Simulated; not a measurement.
# Nb2P2S2, PBE: a self-consistent calculation at fixed positions

Program: an electronic-structure code (development build), plane waves with its own PAW datasets. The cell is strained, with displaced atoms. It was generated, and needn't be a real material.

## Input

Lengths are in Å, energies in eV and positions fractional. Keys for the starting density, mixing and convergence are left out.

```yaml
crystal:
  lattice:
    - [-0.016668, 0.023866, 4.573924]
    - [3.285766, 0.0068, -0.012128]
    - [1.662966, 5.69646, -2.263023]
  atoms:
    - { symbol: Nb, position: [0.596139, 0.862067, 0.252195] }
    - { symbol: Nb, position: [0.34573, 0.103359, 0.751506] }
    - { symbol: P, position: [0.238306, 0.496431, 0.965793] }
    - { symbol: P, position: [0.796837, 0.583225, 0.002436] }
    - { symbol: S, position: [0.211189, 0.814509, 0.421149] }
    - { symbol: S, position: [0.763271, 0.197643, 0.557287] }
kpoints:
  mp_grid: { grid: [4, 6, 3], shift: [0.5, 0.5, 0.5] }
magnetization:
  spin_polarized: false
scf:
  occupations: { method: fermi_dirac, width: 0.0157 }
  lower_state_search: "off"
hamiltonian:
  pseudopotentials: { kind: paw }
  xc: pbe
basis:
  ecutwfc: 420
```

## Result

- Free energy: -12422.6178 eV per cell, -2070.4363 eV per atom (its zero depends on the PAW datasets)
- Energy extrapolated to zero smearing: -12422.6162 eV per cell
- Valence electrons: 48
- k-points at the start of the run: 36
- Spin: not polarised

Electrons near each atom are the smooth valence density's integral over a sphere (radii in Å: Nb 1.40, P 1.39, S 1.32). The spheres may overlap, only waves up to 11 Å⁻¹ are summed, and the values aren't ionic charges.

| Atom | Electrons |
|---|---|
| Nb 1 | 11.86 |
| Nb 2 | 12.02 |
| P 3 | 5.56 |
| P 4 | 5.00 |
| S 5 | 5.67 |
| S 6 | 5.70 |

Long-wave Fourier components of the smooth valence density, as its integral over the cell times exp(-iG·r), in electrons:

| h k l | d, Å | Re | Im |
|---|---|---|---|
| 0 0 1 | 5.705 | -1.23 | 0.17 |
| 1 0 0 | 4.261 | -10.4 | -2.41 |
| 1 0 -1 | 4.230 | -10.3 | -2.57 |
| 0 1 1 | 3.161 | 6.55 | 1.55 |
| 0 1 0 | 3.154 | 8.75 | 2.01 |
| 1 0 1 | 2.939 | 7.43 | 1.11 |
| 1 0 -2 | 2.909 | 5.63 | 2.15 |
| 0 0 2 | 2.852 | -6.62 | 1.44 |
| 1 -1 -1 | 2.678 | -7.02 | -0.72 |
| 1 1 0 | 2.659 | -8.31 | -2.86 |
| 0 1 2 | 2.491 | -11.3 | -0.70 |
| 0 1 -1 | 2.481 | -11.7 | 0.08 |
| 1 -1 0 | 2.427 | -2.97 | -0.28 |
| 1 -1 -2 | 2.421 | -2.20 | 0.12 |

This state isn't known to be the ground state.
